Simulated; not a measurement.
# Sr2Cu2O4, PBE +U: a self-consistent calculation at fixed positions

Program: an electronic-structure code (development build), plane waves with its own PAW datasets. The cell matches entry 2002258 of the Crystallography Open Database, at 0.994 times its volume per atom.

## Input

Lengths are in Å, energies in eV and positions fractional. Keys for the starting density, mixing and convergence are left out.

```yaml
crystal:
  lattice:
    - [1.77882975, 8.14619202, 0.0]
    - [1.77882975, -8.14619202, 0.0]
    - [0.0, 0.0, -3.91292649]
  atoms:
    - { symbol: Sr, position: [0.3314, 0.6686, 0.75] }
    - { symbol: Sr, position: [0.6686, 0.3314, 0.25] }
    - { symbol: Cu, position: [0.061, 0.939, 0.75] }
    - { symbol: Cu, position: [0.939, 0.061, 0.25] }
    - { symbol: O, position: [0.945, 0.055, 0.75] }
    - { symbol: O, position: [0.055, 0.945, 0.25] }
    - { symbol: O, position: [0.178, 0.822, 0.75] }
    - { symbol: O, position: [0.822, 0.178, 0.25] }
kpoints:
  mp_grid: { grid: [5, 5, 5], shift: [0.0, 0.0, 0.5] }
magnetization:
  spin_polarized: true
scf:
  occupations: { method: fermi_dirac }
hamiltonian:
  pseudopotentials: { kind: paw }
  xc: pbe
  hubbard:
    projectors: all-electron-ortho-atomic
    sites: [{ species: Cu, l: d, u_eff: 1.4 }]
basis:
  ecutwfc: 420
```

## Result

- Free energy: -22611.6904 eV per cell, -2826.4613 eV per atom (its zero depends on the PAW datasets)
- Energy extrapolated to zero smearing: -22611.6566 eV per cell
- Valence electrons: 82
- k-points at the start of the run: 27
- Spin: collinear, with every site's spin moment under 0.01 μB

Electrons near each atom are the smooth valence density's integral over a sphere (radii in Å: Sr 1.40, Cu 1.40, O 0.95). The spheres may overlap, only waves up to 11 Å⁻¹ are summed, and the values aren't ionic charges.

| Atom | Electrons |
|---|---|
| Sr 1 | 8.14 |
| Sr 2 | 8.14 |
| Cu 3 | 19.27 |
| Cu 4 | 19.27 |
| O 5 | 5.66 |
| O 6 | 5.66 |
| O 7 | 5.64 |
| O 8 | 5.64 |

Long-wave Fourier components of the smooth valence density, as its integral over the cell times exp(-iG·r), in electrons:

| h k l | d, Å | Re | Im |
|---|---|---|---|
| 1 -1 0 | 8.146 | 18.8 | 0.00 |
| 2 -2 0 | 4.073 | -5.10 | 0.00 |
| 1 -1 1 | 3.527 | 13.5 | 0.00 |
| 1 -1 -1 | 3.527 | -13.5 | 0.00 |
| 0 1 0 | 3.476 | 36.5 | 0.00 |
| 1 0 0 | 3.476 | 36.5 | 0.00 |
| 1 -2 0 | 2.976 | 16.7 | 0.00 |
| 2 -1 0 | 2.976 | 16.7 | 0.00 |
| 2 -2 1 | 2.822 | 18.8 | 0.00 |
| 2 -2 -1 | 2.822 | -18.8 | 0.00 |
| 3 -3 0 | 2.715 | -6.51 | 0.00 |
| 0 1 1 | 2.599 | -21.5 | 0.00 |
| 0 1 -1 | 2.599 | 21.5 | 0.00 |
| 1 0 1 | 2.599 | 21.5 | 0.00 |

This state isn't known to be the ground state.
